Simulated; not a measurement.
# YB12, r2SCAN: a self-consistent calculation at fixed positions

Program: an electronic-structure code (development build), plane waves with its own PAW datasets. The cell is strained, with displaced atoms. It was generated, and needn't be a real material.

## Input

Lengths are in Å, energies in eV and positions fractional. Keys for the starting density, mixing and convergence are left out.

```yaml
crystal:
  lattice:
    - [-0.00785, 3.815129, 3.834461]
    - [3.820533, -0.005594, 3.832205]
    - [3.816972, 3.809312, -0.002032]
  atoms:
    - { symbol: "Y", position: [0.961383, 0.007204, 0.044625] }
    - { symbol: B, position: [0.861888, 0.473903, 0.512422] }
    - { symbol: B, position: [0.86281, 0.554314, 0.159052] }
    - { symbol: B, position: [0.498521, 0.836153, 0.170579] }
    - { symbol: B, position: [0.535764, 0.83615, 0.478669] }
    - { symbol: B, position: [0.150107, 0.468748, 0.539217] }
    - { symbol: B, position: [0.469878, 0.190044, 0.492071] }
    - { symbol: B, position: [0.488272, 0.111808, 0.909044] }
    - { symbol: B, position: [0.147751, 0.48903, 0.868881] }
    - { symbol: B, position: [0.157254, 0.839167, 0.506389] }
    - { symbol: B, position: [0.485483, 0.492002, 0.860864] }
    - { symbol: B, position: [0.541303, 0.500978, 0.139614] }
    - { symbol: B, position: [0.819157, 0.180535, 0.488992] }
kpoints:
  mp_grid: { grid: [4, 4, 4], shift: [0.0, 0.5, 0.0] }
magnetization:
  spin_polarized: false
scf:
  occupations: { method: fermi_dirac, width: 0.1182 }
  lower_state_search: "off"
hamiltonian:
  pseudopotentials: { kind: paw }
  xc: r2scan
basis:
  ecutwfc: 500
```

## Result

- Free energy: -5737.8990 eV per cell, -441.3768 eV per atom (its zero depends on the PAW datasets)
- Energy extrapolated to zero smearing: -5737.8780 eV per cell
- Valence electrons: 47
- k-points at the start of the run: 32
- Spin: not polarised

Electrons near each atom are the smooth valence density's integral over a sphere (radii in Å: Y 1.40, B 1.15). The spheres may overlap, only waves up to 11 Å⁻¹ are summed, and the values aren't ionic charges.

| Atom | Electrons |
|---|---|
| Y 1 | 9.05 |
| B 2 | 3.46 |
| B 3 | 3.46 |
| B 4 | 3.79 |
| B 5 | 3.15 |
| B 6 | 3.40 |
| B 7 | 3.32 |
| B 8 | 3.24 |
| B 9 | 3.34 |
| B 10 | 2.99 |
| B 11 | 3.13 |
| B 12 | 3.15 |
| B 13 | 3.08 |

Long-wave Fourier components of the smooth valence density, as the integral over the cell of the density times exp(-iG·r), in electrons:

| h k l | d, Å | Re | Im |
|---|---|---|---|
| 1 0 0 | 4.422 | 2.09 | 2.04 |
| 0 1 0 | 4.418 | 1.61 | -0.46 |
| 0 0 1 | 4.413 | 2.67 | -2.83 |
| 1 1 1 | 4.410 | 1.91 | 0.30 |
| 1 1 0 | 3.834 | 3.76 | 1.01 |
| 0 1 1 | 3.823 | 6.38 | -1.99 |
| 1 0 1 | 3.815 | 6.03 | 0.55 |
| 1 0 -1 | 2.709 | -0.55 | 1.31 |
| 1 2 1 | 2.706 | 0.30 | -1.85 |
| 2 1 1 | 2.704 | 0.96 | 1.42 |
| 1 -1 0 | 2.704 | 0.91 | 1.33 |
| 0 1 -1 | 2.704 | 1.02 | 2.39 |
| 1 1 2 | 2.696 | 0.74 | -0.41 |
| 2 1 0 | 2.312 | 5.32 | 2.08 |

This state isn't known to be the ground state.
